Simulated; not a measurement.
# P2Fe2Se5, PBE: a self-consistent calculation at fixed positions

Program: an electronic-structure code (development build), plane waves with its own PAW datasets. The cell is a crystal's, with a point defect. It was generated, and needn't be a real material.

## Input

Lengths are in Å, energies in eV and positions fractional. Keys for the starting density, mixing and convergence are left out.

```yaml
crystal:
  lattice:
    - [6.075838, 0.063307, -0.080676]
    - [-2.983093, 5.392208, 0.018161]
    - [-3.104634, 1.749323, 6.42548]
  atoms:
    - { symbol: P, position: [0.547944, 0.457481, 0.653369] }
    - { symbol: Fe, position: [0.87753, 0.204953, 0.472625] }
    - { symbol: Fe, position: [0.136306, 0.764617, 0.514033] }
    - { symbol: Se, position: [0.565978, 0.057162, 0.73485] }
    - { symbol: Se, position: [0.905614, 0.782433, 0.769159] }
    - { symbol: Se, position: [0.23534, 0.386676, 0.761553] }
    - { symbol: P, position: [0.474181, 0.584991, 0.354554] }
    - { symbol: Se, position: [0.402913, 0.871729, 0.230954] }
    - { symbol: Se, position: [0.717985, 0.572462, 0.235316] }
kpoints:
  mp_grid: { grid: [4, 4, 3], shift: [0.5, 0.0, 0.5] }
magnetization:
  spin_polarized: false
scf:
  occupations: { method: fermi_dirac }
  lower_state_search: "off"
hamiltonian:
  pseudopotentials: { kind: paw }
  xc: pbe
basis:
  ecutwfc: 420
```

## Result

- Free energy: -37811.3631 eV per cell, -4201.2626 eV per atom (its zero depends on the PAW datasets)
- Energy extrapolated to zero smearing: -37811.1786 eV per cell
- Valence electrons: 122
- k-points at the start of the run: 24
- Spin: not polarised

Electrons near each atom are the smooth valence density's integral over a sphere (radii in Å: P 1.39, Fe 1.40, Se 1.40). The spheres may overlap, only waves up to 11 Å⁻¹ are summed, and the values aren't ionic charges.

| Atom | Electrons |
|---|---|
| P 1 | 5.36 |
| Fe 2 | 15.25 |
| Fe 3 | 15.27 |
| Se 4 | 14.91 |
| Se 5 | 14.99 |
| Se 6 | 15.16 |
| P 7 | 6.48 |
| Se 8 | 15.57 |
| Se 9 | 15.24 |

Long-wave Fourier components of the smooth valence density, as its integral over the cell times exp(-iG·r), in electrons:

| h k l | d, Å | Re | Im |
|---|---|---|---|
| 0 0 1 | 6.391 | -29.3 | 13.3 |
| 0 1 0 | 5.229 | 1.33 | 17.1 |
| 1 0 0 | 5.113 | -1.35 | 4.73 |
| 1 -1 -1 | 5.092 | 19.3 | -13.1 |
| 1 0 -1 | 4.724 | -21.2 | -12.4 |
| 0 1 1 | 4.704 | 11.2 | 8.97 |
| 1 -1 0 | 4.571 | -11.8 | -3.05 |
| 0 1 -1 | 3.606 | -15.9 | -4.50 |
| 1 -1 -2 | 3.575 | -5.95 | 0.24 |
| 1 0 1 | 3.521 | -6.51 | 11.9 |
| 0 0 2 | 3.195 | -33.5 | -0.68 |
| 1 0 -2 | 3.157 | 29.7 | -13.2 |
| 1 1 0 | 3.135 | -1.48 | 4.46 |
| 0 1 2 | 3.119 | 8.27 | -13.1 |

This state isn't known to be the ground state.
